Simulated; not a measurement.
# Fe2As2, PBE +U: a self-consistent calculation at fixed positions

Program: an electronic-structure code (development build), plane waves with its own PAW datasets. The cell is a known structure type with other elements put in, at an estimated volume. It was generated, and needn't be a real material.

## Input

Lengths are in Å, energies in eV and positions fractional. Keys for the starting density, mixing and convergence are left out.

```yaml
crystal:
  lattice:
    - [5.26908529, 2.63454264, 2.63454264]
    - [2.63454264, 5.26908529, 2.63454264]
    - [2.63454264, 2.63454264, 5.26908529]
  atoms:
    - { symbol: Fe, position: [0.0, 0.0, 0.0], spin: 5.0 }
    - { symbol: Fe, position: [0.5, 0.5, 0.5], spin: 5.0 }
    - { symbol: As, position: [0.25, 0.25, 0.25] }
    - { symbol: As, position: [0.75, 0.75, 0.75] }
kpoints:
  mp_grid: { grid: [6, 6, 6], shift: [0.0, 0.0, 0.0] }
magnetization:
  spin_polarized: true
scf:
  occupations: { method: fermi_dirac, width: 0.0138 }
hamiltonian:
  pseudopotentials: { kind: paw }
  xc: pbe
  hubbard:
    projectors: all-electron-ortho-atomic
    sites: [{ species: Fe, l: d, u_eff: 3.93 }]
basis:
  ecutwfc: 420
```

## Result

- Free energy: -18668.5862 eV per cell, -4667.1465 eV per atom (its zero depends on the PAW datasets)
- Energy extrapolated to zero smearing: -18668.5858 eV per cell
- Valence electrons: 62
- k-points at the start of the run: 112 (the crystal's symmetry wasn't imposed)
- Spin: collinear
- Total spin moment of the cell: about 6.2 μB

Electrons near each atom are the smooth valence density's integral over a sphere (radii in Å: Fe 1.40, As 1.40). The spheres may overlap, only waves up to 11 Å⁻¹ are summed, and the values aren't ionic charges. The spin moments are the program's own, from other spheres that don't overlap.

| Atom | Electrons | Spin moment, μB |
|---|---|---|
| Fe 1 | 15.24 | 3.25 |
| Fe 2 | 15.24 | 3.25 |
| As 3 | 14.12 | -0.20 |
| As 4 | 14.12 | -0.20 |

Long-wave Fourier components of the smooth valence density, as its integral over the cell times exp(-iG·r), in electrons:

| h k l | d, Å | Re | Im |
|---|---|---|---|
| 0 0 1 | 3.177 | -0.06 | 0.00 |
| 0 1 0 | 3.177 | 0.06 | 0.00 |
| 0 1 1 | 3.042 | 2.56 | 0.00 |
| 1 1 0 | 3.042 | 2.55 | 0.00 |
| 1 0 1 | 3.042 | 2.55 | 0.00 |
| 2 2 2 | 3.042 | 2.57 | 0.00 |
| 1 2 1 | 2.635 | 39.2 | 0.00 |
| 1 1 2 | 2.635 | 39.2 | 0.00 |
| 2 1 1 | 2.635 | 39.1 | 0.00 |
| 2 2 3 | 2.028 | -0.18 | 0.00 |
| 2 3 2 | 2.028 | 0.18 | 0.00 |
| 0 1 -1 | 1.863 | 28.9 | 0.00 |
| 1 0 -1 | 1.863 | 28.9 | 0.00 |
| 1 -1 0 | 1.863 | 28.9 | 0.00 |

A later search on this cell and these settings reached a state 1.0 meV per atom lower, so the state above isn't the ground state.
